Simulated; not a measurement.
# Ru4Yb2, a composed functional: a self-consistent calculation at fixed positions

Program: an electronic-structure code (development build), plane waves with its own PAW datasets. The cell is a known structure type with other elements put in, at an estimated volume. It was generated, and needn't be a real material.

## Input

Lengths are in Å, energies in eV and positions fractional. Keys for the starting density, mixing and convergence are left out.

```yaml
crystal:
  lattice:
    - [0.0, 3.754912, 3.754912]
    - [3.754912, 0.0, 3.754912]
    - [3.754912, 3.754912, 0.0]
  atoms:
    - { symbol: Ru, position: [0.625, 0.625, 0.625] }
    - { symbol: Ru, position: [0.125, 0.625, 0.625] }
    - { symbol: Ru, position: [0.625, 0.625, 0.125] }
    - { symbol: Ru, position: [0.625, 0.125, 0.625] }
    - { symbol: Yb, position: [0.0, 0.0, 0.0] }
    - { symbol: Yb, position: [0.25, 0.25, 0.25] }
kpoints:
  mp_grid: { grid: [4, 4, 4], shift: [0.0, 0.0, 0.0] }
magnetization:
  spin_polarized: false
scf:
  occupations: { method: methfessel_paxton, width: 0.051 }
  lower_state_search: "off"
hamiltonian:
  pseudopotentials: { kind: paw }
  xc: { exchange: rpbe, correlation: pbe }
basis:
  ecutwfc: 420
```

## Result

- Free energy: -51158.5869 eV per cell, -8526.4312 eV per atom (its zero depends on the PAW datasets)
- Energy extrapolated to zero smearing: -51158.5866 eV per cell
- Valence electrons: 112
- k-points at the start of the run: 8
- Spin: not polarised

Electrons near each atom are the smooth valence density's integral over a sphere (radii in Å: Ru 1.40, Yb 1.40). The spheres may overlap, only waves up to 11 Å⁻¹ are summed, and the values aren't ionic charges.

| Atom | Electrons |
|---|---|
| Ru 1 | 15.25 |
| Ru 2 | 15.25 |
| Ru 3 | 15.25 |
| Ru 4 | 15.25 |
| Yb 5 | 22.15 |
| Yb 6 | 22.15 |

Long-wave Fourier components of the smooth valence density, as the integral over the cell of the density times exp(-iG·r), in electrons:

| h k l | d, Å | Re | Im |
|---|---|---|---|
| 0 1 0 | 4.336 | 2.01 | -2.01 |
| 1 0 0 | 4.336 | 2.01 | -2.01 |
| 0 0 1 | 4.336 | 2.01 | -2.01 |
| 1 1 1 | 4.336 | 2.01 | 2.01 |
| 1 -1 0 | 2.655 | 30.2 | 0.00 |
| 0 1 -1 | 2.655 | 30.2 | 0.00 |
| 1 0 -1 | 2.655 | 30.2 | 0.00 |
| 1 2 1 | 2.655 | 30.2 | 0.00 |
| 2 1 1 | 2.655 | 30.2 | 0.00 |
| 1 1 2 | 2.655 | 30.2 | 0.00 |
| 1 -1 1 | 2.264 | 23.3 | -23.3 |
| 1 -1 -1 | 2.264 | 23.3 | 23.3 |
| 0 2 1 | 2.264 | 23.3 | 23.3 |
| 1 1 -1 | 2.264 | 23.3 | -23.3 |

This state isn't known to be the ground state.
